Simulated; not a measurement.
# Re2Ga4, PBE with spin-orbit coupling: a self-consistent calculation at fixed positions

Program: an electronic-structure code (development build), plane waves with its own PAW datasets. The cell is a known structure type with other elements put in, at an estimated volume. It was generated, and needn't be a real material.

## Input

Lengths are in Å, energies in eV and positions fractional. Keys for the starting density, mixing and convergence are left out.

```yaml
crystal:
  lattice:
    - [1.795107, 3.109211, 0.0]
    - [-1.795107, 3.109211, 0.0]
    - [0.0, 0.0, 9.257798]
  atoms:
    - { symbol: Re, position: [0.3333, 0.3334, 0.25], spin: 2, spin_axis: [0.57007, 0.36523, -0.73595] }
    - { symbol: Re, position: [0.6666, 0.6667, 0.75], spin: 2, spin_axis: [0.57007, 0.36523, -0.73595] }
    - { symbol: Ga, position: [0.3333, 0.3334, 0.548] }
    - { symbol: Ga, position: [0.6666, 0.6667, 0.048] }
    - { symbol: Ga, position: [0.3333, 0.3334, 0.952] }
    - { symbol: Ga, position: [0.6667, 0.6667, 0.452] }
kpoints:
  mp_grid: { grid: [6, 6, 2], shift: [0.0, 0.0, 0.5] }
magnetization:
  noncollinear: true
  spin_orbit: true
scf:
  occupations: { method: fermi_dirac, width: 0.044 }
hamiltonian:
  pseudopotentials: { kind: paw_fr }
  xc: pbe
basis:
  ecutwfc: 420
```

## Result

- Free energy: -36917.5856 eV per cell, -6152.9309 eV per atom (its zero depends on the PAW datasets)
- Energy extrapolated to zero smearing: -36917.5636 eV per cell
- Valence electrons: 82
- k-points at the start of the run: 72
- Spin: spinor wavefunctions, with every site's spin moment under 0.01 μB

Electrons near each atom are the smooth valence density's integral over a sphere (radii in Å: Re 1.40, Ga 1.40). The spheres may overlap, only waves up to 11 Å⁻¹ are summed, and the values aren't ionic charges.

| Atom | Electrons |
|---|---|
| Re 1 | 13.20 |
| Re 2 | 13.20 |
| Ga 3 | 12.63 |
| Ga 4 | 12.63 |
| Ga 5 | 12.63 |
| Ga 6 | 12.63 |

Long-wave Fourier components of the smooth valence density, as its integral over the cell times exp(-iG·r), in electrons:

| h k l | d, Å | Re | Im |
|---|---|---|---|
| 0 0 2 | 4.629 | 13.0 | 0.00 |
| 0 1 0 | 3.109 | -27.0 | 0.01 |
| 1 0 0 | 3.109 | -27.0 | -0.01 |
| 1 1 0 | 3.109 | -27.0 | 0.00 |
| 0 1 1 | 2.947 | -4.63 | 0.00 |
| 0 1 -1 | 2.947 | 4.63 | 0.00 |
| 1 0 1 | 2.947 | -4.63 | -0.01 |
| 1 0 -1 | 2.947 | 4.63 | 0.00 |
| 1 1 1 | 2.947 | 4.64 | 0.00 |
| 1 1 -1 | 2.947 | -4.63 | 0.00 |
| 0 1 2 | 2.581 | -6.94 | 0.00 |
| 0 1 -2 | 2.581 | -6.94 | 0.00 |
| 1 0 2 | 2.581 | -6.94 | 0.00 |
| 1 0 -2 | 2.581 | -6.94 | 0.00 |

This state isn't known to be the ground state.
